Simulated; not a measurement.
# O8Re2Bi2, PBE: a self-consistent calculation at fixed positions

Program: an electronic-structure code (development build), plane waves with its own PAW datasets. The cell matches entry 1522924 of the Crystallography Open Database, at 0.980 times its volume per atom.

## Input

Lengths are in Å, energies in eV and positions fractional. Keys for the starting density, mixing and convergence are left out.

```yaml
crystal:
  lattice:
    - [3.812724, 0.0, 0.0]
    - [1.906362, -7.405961, 0.0]
    - [0.0, 0.0, -5.496123]
  atoms:
    - { symbol: O, position: [0.188, 0.624, 0.515] }
    - { symbol: O, position: [0.812, 0.376, 0.015] }
    - { symbol: O, position: [0.812, 0.376, 0.485] }
    - { symbol: O, position: [0.188, 0.624, 0.985] }
    - { symbol: Re, position: [0.0839, 0.8322, 0.75] }
    - { symbol: Re, position: [0.9161, 0.1678, 0.25] }
    - { symbol: Bi, position: [0.312, 0.376, 0.75] }
    - { symbol: Bi, position: [0.688, 0.624, 0.25] }
    - { symbol: O, position: [0.591, 0.818, 0.75] }
    - { symbol: O, position: [0.409, 0.182, 0.25] }
    - { symbol: O, position: [0.0, 0.0, 0.0] }
    - { symbol: O, position: [0.0, 0.0, 0.5] }
kpoints:
  mp_grid: { grid: [5, 3, 4], shift: [0.5, 0.5, 0.5] }
magnetization:
  spin_polarized: false
scf:
  occupations: { method: fermi_dirac }
  lower_state_search: "off"
hamiltonian:
  pseudopotentials: { kind: paw }
  xc: pbe
basis:
  ecutwfc: 420
```

## Result

- Free energy: -51066.2089 eV per cell, -4255.5174 eV per atom (its zero depends on the PAW datasets)
- Energy extrapolated to zero smearing: -51066.1317 eV per cell
- Valence electrons: 108
- k-points at the start of the run: 16
- Spin: not polarised

Electrons near each atom are the smooth valence density's integral over a sphere (radii in Å: O 0.95, Re 1.40, Bi 1.40). The spheres may overlap, only waves up to 11 Å⁻¹ are summed, and the values aren't ionic charges.

| Atom | Electrons |
|---|---|
| O 1 | 5.74 |
| O 2 | 5.74 |
| O 3 | 5.74 |
| O 4 | 5.74 |
| Re 5 | 14.76 |
| Re 6 | 14.76 |
| Bi 7 | 12.69 |
| Bi 8 | 12.69 |
| O 9 | 5.80 |
| O 10 | 5.80 |
| O 11 | 5.84 |
| O 12 | 5.84 |

Long-wave Fourier components of the smooth valence density, as its integral over the cell times exp(-iG·r), in electrons:

| h k l | d, Å | Re | Im |
|---|---|---|---|
| 0 1 0 | 7.406 | -5.65 | 0.00 |
| 0 1 1 | 4.413 | -14.9 | 0.00 |
| 0 1 -1 | 4.413 | 14.9 | 0.00 |
| 0 2 0 | 3.703 | -6.09 | 0.00 |
| 1 0 0 | 3.692 | 18.6 | 0.00 |
| 1 1 0 | 3.692 | 18.6 | 0.00 |
| 0 2 1 | 3.071 | -35.4 | 0.00 |
| 0 2 -1 | 3.071 | 35.4 | 0.00 |
| 1 0 1 | 3.065 | 19.8 | 0.00 |
| 1 0 -1 | 3.065 | -19.8 | 0.00 |
| 1 1 1 | 3.065 | -19.8 | 0.00 |
| 1 1 -1 | 3.065 | 19.8 | 0.00 |
| 1 2 0 | 3.018 | 7.99 | 0.00 |
| 1 -1 0 | 3.018 | 7.99 | 0.00 |

This state isn't known to be the ground state.
